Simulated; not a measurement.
# Bi4Th2, r2SCAN: a self-consistent calculation at fixed positions

Program: an electronic-structure code (development build), plane waves with its own PAW datasets. The cell is strained, with displaced atoms. It was generated, and needn't be a real material.

## Input

Lengths are in Å, energies in eV and positions fractional. Keys for the starting density, mixing and convergence are left out.

```yaml
crystal:
  lattice:
    - [4.757265, 0.06945, -0.198941]
    - [0.06945, 4.394214, 0.023622]
    - [-0.411788, 0.048895, 9.52657]
  atoms:
    - { symbol: Bi, position: [0.94656, 0.053968, 0.971549] }
    - { symbol: Bi, position: [0.463451, 0.539641, 0.966395] }
    - { symbol: Bi, position: [0.51475, 0.951159, 0.648763] }
    - { symbol: Bi, position: [0.020021, 0.565474, 0.424913] }
    - { symbol: Th, position: [0.571736, 0.965321, 0.263007] }
    - { symbol: Th, position: [0.989907, 0.536957, 0.711851] }
kpoints:
  mp_grid: { grid: [4, 4, 2], shift: [0.5, 0.5, 0.5] }
magnetization:
  spin_polarized: false
scf:
  occupations: { method: fermi_dirac, width: 0.0252 }
  lower_state_search: "off"
hamiltonian:
  pseudopotentials: { kind: paw }
  xc: r2scan
basis:
  ecutwfc: 500
```

## Result

- Free energy: -76134.2990 eV per cell, -12689.0498 eV per atom (its zero depends on the PAW datasets)
- Energy extrapolated to zero smearing: -76134.2940 eV per cell
- Valence electrons: 84
- k-points at the start of the run: 16
- Spin: not polarised

Electrons near each atom are the smooth valence density's integral over a sphere (radii in Å: Bi 1.40, Th 1.40). The spheres may overlap, only waves up to 11 Å⁻¹ are summed, and the values aren't ionic charges.

| Atom | Electrons |
|---|---|
| Bi 1 | 12.94 |
| Bi 2 | 12.94 |
| Bi 3 | 13.07 |
| Bi 4 | 13.13 |
| Th 5 | 8.38 |
| Th 6 | 8.68 |

Long-wave Fourier components of the smooth valence density, as the integral over the cell of the density times exp(-iG·r), in electrons:

| h k l | d, Å | Re | Im |
|---|---|---|---|
| 0 0 1 | 9.501 | 3.23 | 10.1 |
| 0 0 2 | 4.750 | 10.7 | 4.68 |
| 1 0 0 | 4.742 | 0.53 | 4.37 |
| 1 0 -1 | 4.395 | -5.52 | 2.98 |
| 0 1 0 | 4.393 | -0.08 | 9.79 |
| 1 0 1 | 4.106 | -3.48 | -0.67 |
| 0 1 1 | 4.006 | 2.73 | -6.49 |
| 0 1 -1 | 3.968 | 3.87 | -7.21 |
| 1 0 -2 | 3.509 | 6.61 | -15.1 |
| 1 1 0 | 3.274 | -7.35 | 4.23 |
| 0 1 2 | 3.245 | -7.21 | -13.6 |
| 1 0 2 | 3.222 | 8.62 | 9.76 |
| 0 1 -2 | 3.205 | -7.44 | 10.7 |
| 1 -1 0 | 3.174 | -8.93 | 11.4 |

This state isn't known to be the ground state.
